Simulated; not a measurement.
# Ca3Cr, HSE06: a self-consistent calculation at fixed positions

Program: an electronic-structure code (development build), plane waves with its own PAW datasets. The cell is a known structure type with other elements put in, at an estimated volume. It was generated, and needn't be a real material.

## Input

Lengths are in Å, energies in eV and positions fractional. Keys for the starting density, mixing and convergence are left out.

```yaml
crystal:
  lattice:
    - [4.507104, 0.0, 0.0]
    - [0.0, 4.507104, 0.0]
    - [0.0, 0.0, 4.507104]
  atoms:
    - { symbol: Ca, position: [0.0, 0.5, 0.5] }
    - { symbol: Ca, position: [0.5, 0.0, 0.5] }
    - { symbol: Ca, position: [0.5, 0.5, 0.0] }
    - { symbol: Cr, position: [0.0, 0.0, 0.0] }
kpoints:
  mp_grid: { grid: [2, 2, 2], shift: [0, 0, 0] }
magnetization:
  spin_polarized: false
scf:
  occupations: { method: fermi_dirac, width: 0.0384 }
hamiltonian:
  pseudopotentials: { kind: paw }
  xc: hse06
basis:
  ecutwfc: 420
```

## Result

The hybrid ran on the mesh above. Its free energy and density were then corrected to a 4×4×4 mesh, by adding the change that a PBE run showed between the two meshes.

- Free energy: -8823.8184 eV per cell, -2205.9546 eV per atom (its zero depends on the PAW datasets)
- Valence electrons: 44
- k-points at the start of the run: 4
- Spin: not polarised

Electrons near each atom are the smooth valence density's integral over a sphere (radii in Å: Ca 1.40, Cr 1.40). The spheres may overlap, only waves up to 11 Å⁻¹ are summed, and the values aren't ionic charges.

| Atom | Electrons |
|---|---|
| Ca 1 | 8.64 |
| Ca 2 | 8.64 |
| Ca 3 | 8.64 |
| Cr 4 | 13.11 |

Long-wave Fourier components of the smooth valence density, as its integral over the cell times exp(-iG·r), in electrons:

| h k l | d, Å | Re | Im |
|---|---|---|---|
| 0 0 1 | 4.507 | 4.26 | 0.00 |
| 0 1 0 | 4.507 | 4.26 | 0.00 |
| 1 0 0 | 4.507 | 4.26 | 0.00 |
| 0 1 1 | 3.187 | 3.86 | 0.00 |
| 0 1 -1 | 3.187 | 3.86 | 0.00 |
| 1 0 1 | 3.187 | 3.86 | 0.00 |
| 1 0 -1 | 3.187 | 3.86 | 0.00 |
| 1 1 0 | 3.187 | 3.86 | 0.00 |
| 1 -1 0 | 3.187 | 3.86 | 0.00 |
| 1 1 1 | 2.602 | 23.1 | 0.00 |
| 1 1 -1 | 2.602 | 23.1 | 0.00 |
| 1 -1 1 | 2.602 | 23.1 | 0.00 |
| 1 -1 -1 | 2.602 | 23.1 | 0.00 |
| 0 0 2 | 2.254 | 20.1 | 0.00 |

This state isn't known to be the ground state.
